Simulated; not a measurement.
# Zn2Cu4Si2S8, r2SCAN: a self-consistent calculation at fixed positions

Program: an electronic-structure code (development build), plane waves with its own PAW datasets. The cell is a crystal's, with a point defect. It was generated, and needn't be a real material.

## Input

Lengths are in Å, energies in eV and positions fractional. Keys for the starting density, mixing and convergence are left out.

```yaml
crystal:
  lattice:
    - [7.628187, 0.018234, -0.057199]
    - [0.015546, 6.463476, -0.076391]
    - [-0.046732, -0.073205, 6.227483]
  atoms:
    - { symbol: Zn, position: [0.263706, 0.167366, 0.50008] }
    - { symbol: Cu, position: [0.246638, 0.837848, 0.012677] }
    - { symbol: Cu, position: [0.761541, 0.158474, 0.482892] }
    - { symbol: Cu, position: [0.75733, 0.808525, 0.000739] }
    - { symbol: Si, position: [0.997723, 0.320082, 0.010057] }
    - { symbol: Si, position: [0.503929, 0.677599, 0.4812] }
    - { symbol: Zn, position: [0.999702, 0.638656, 0.507445] }
    - { symbol: Cu, position: [0.513087, 0.321137, 0.034226] }
    - { symbol: S, position: [0.240639, 0.171116, 0.134685] }
    - { symbol: S, position: [0.272308, 0.845386, 0.608563] }
    - { symbol: S, position: [0.762623, 0.152558, 0.136015] }
    - { symbol: S, position: [0.744725, 0.828891, 0.637223] }
    - { symbol: S, position: [0.00078, 0.328968, 0.666226] }
    - { symbol: S, position: [0.514644, 0.67765, 0.147914] }
    - { symbol: S, position: [0.975919, 0.652082, 0.132947] }
    - { symbol: S, position: [0.512327, 0.362792, 0.633763] }
kpoints:
  mp_grid: { grid: [3, 3, 3], shift: [0.5, 0.0, 0.0] }
magnetization:
  spin_polarized: false
scf:
  occupations: { method: fermi_dirac }
  lower_state_search: "off"
hamiltonian:
  pseudopotentials: { kind: paw }
  xc: r2scan
basis:
  ecutwfc: 500
```

## Result

- Free energy: -41710.2732 eV per cell, -2606.8921 eV per atom (its zero depends on the PAW datasets)
- Energy extrapolated to zero smearing: -41710.2730 eV per cell
- Valence electrons: 156
- k-points at the start of the run: 14
- Spin: not polarised

Electrons near each atom are the smooth valence density's integral over a sphere (radii in Å: Zn 1.40, Cu 1.40, Si 1.40, S 1.32). The spheres may overlap, only waves up to 11 Å⁻¹ are summed, and the values aren't ionic charges.

| Atom | Electrons |
|---|---|
| Zn 1 | 11.47 |
| Cu 2 | 18.46 |
| Cu 3 | 18.68 |
| Cu 4 | 18.99 |
| Si 5 | 3.66 |
| Si 6 | 3.73 |
| Zn 7 | 11.34 |
| Cu 8 | 18.53 |
| S 9 | 5.52 |
| S 10 | 5.50 |
| S 11 | 5.55 |
| S 12 | 5.46 |
| S 13 | 5.55 |
| S 14 | 5.59 |
| S 15 | 5.56 |
| S 16 | 5.40 |

Long-wave Fourier components of the smooth valence density, as the integral over the cell of the density times exp(-iG·r), in electrons:

| h k l | d, Å | Re | Im |
|---|---|---|---|
| 1 0 0 | 7.628 | -5.62 | 10.3 |
| 0 1 0 | 6.462 | 13.3 | 0.07 |
| 0 0 1 | 6.226 | 13.5 | -7.49 |
| 1 1 0 | 4.942 | 5.68 | 17.7 |
| 1 -1 0 | 4.920 | -2.42 | -17.6 |
| 1 0 -1 | 4.859 | -20.2 | -8.27 |
| 1 0 1 | 4.788 | -18.5 | -0.56 |
| 0 1 -1 | 4.537 | 2.93 | 26.1 |
| 0 1 1 | 4.432 | -2.93 | 23.9 |
| 1 1 -1 | 3.924 | 1.72 | 5.65 |
| 1 -1 1 | 3.876 | 14.6 | -14.0 |
| 1 -1 -1 | 3.844 | 19.6 | -15.2 |
| 1 1 1 | 3.819 | 7.39 | -2.92 |
| 2 0 0 | 3.814 | -28.7 | 2.86 |

This state isn't known to be the ground state.
